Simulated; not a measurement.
# O4Al2Rb2, PBE: a self-consistent calculation at fixed positions

Program: an electronic-structure code (development build), plane waves with its own PAW datasets. The cell matches entry 1541490 of the Crystallography Open Database, at 1.014 times its volume per atom.

## Input

Lengths are in Å, energies in eV and positions fractional. Keys for the starting density, mixing and convergence are left out.

```yaml
crystal:
  lattice:
    - [0.0, 3.973575, 3.973575]
    - [3.973575, 0.0, 3.973575]
    - [3.973575, 3.973575, 0.0]
  atoms:
    - { symbol: O, position: [0.125, 0.125, 0.125] }
    - { symbol: O, position: [0.625, 0.125, 0.125] }
    - { symbol: O, position: [0.125, 0.125, 0.625] }
    - { symbol: O, position: [0.125, 0.625, 0.125] }
    - { symbol: Al, position: [0.0, 0.0, 0.0] }
    - { symbol: Al, position: [0.25, 0.25, 0.25] }
    - { symbol: Rb, position: [0.5, 0.5, 0.5] }
    - { symbol: Rb, position: [0.75, 0.75, 0.75] }
kpoints:
  mp_grid: { grid: [4, 4, 4], shift: [0.0, 0.0, 0.0] }
magnetization:
  spin_polarized: false
scf:
  occupations: { method: fermi_dirac }
  lower_state_search: "off"
hamiltonian:
  pseudopotentials: { kind: paw }
  xc: pbe
basis:
  ecutwfc: 420
```

## Result

- Free energy: -9889.3561 eV per cell, -1236.1695 eV per atom (its zero depends on the PAW datasets)
- Energy extrapolated to zero smearing: -9889.3561 eV per cell
- Valence electrons: 48
- k-points at the start of the run: 8
- Spin: not polarised

Electrons near each atom are the smooth valence density's integral over a sphere (radii in Å: O 0.95, Al 1.40, Rb 1.40). The spheres may overlap, only waves up to 11 Å⁻¹ are summed, and the values aren't ionic charges.

| Atom | Electrons |
|---|---|
| O 1 | 5.85 |
| O 2 | 5.85 |
| O 3 | 5.85 |
| O 4 | 5.85 |
| Al 5 | 5.00 |
| Al 6 | 5.00 |
| Rb 7 | 7.47 |
| Rb 8 | 7.47 |

Long-wave Fourier components of the smooth valence density, as its integral over the cell times exp(-iG·r), in electrons:

| h k l | d, Å | Re | Im |
|---|---|---|---|
| 1 1 1 | 4.588 | 3.03 | 3.03 |
| 0 1 0 | 4.588 | 3.03 | -3.03 |
| 1 0 0 | 4.588 | 3.03 | -3.03 |
| 0 0 1 | 4.588 | 3.03 | -3.03 |
| 1 1 2 | 2.810 | 8.20 | 0.00 |
| 1 2 1 | 2.810 | 8.20 | 0.00 |
| 1 -1 0 | 2.810 | 8.20 | 0.00 |
| 2 1 1 | 2.810 | 8.20 | 0.00 |
| 0 1 -1 | 2.810 | 8.20 | 0.00 |
| 1 0 -1 | 2.810 | 8.20 | 0.00 |
| 0 1 2 | 2.396 | -8.23 | -8.23 |
| 0 2 1 | 2.396 | -8.23 | -8.23 |
| 1 0 2 | 2.396 | -8.23 | -8.23 |
| 1 2 0 | 2.396 | -8.23 | -8.23 |

This state isn't known to be the ground state.
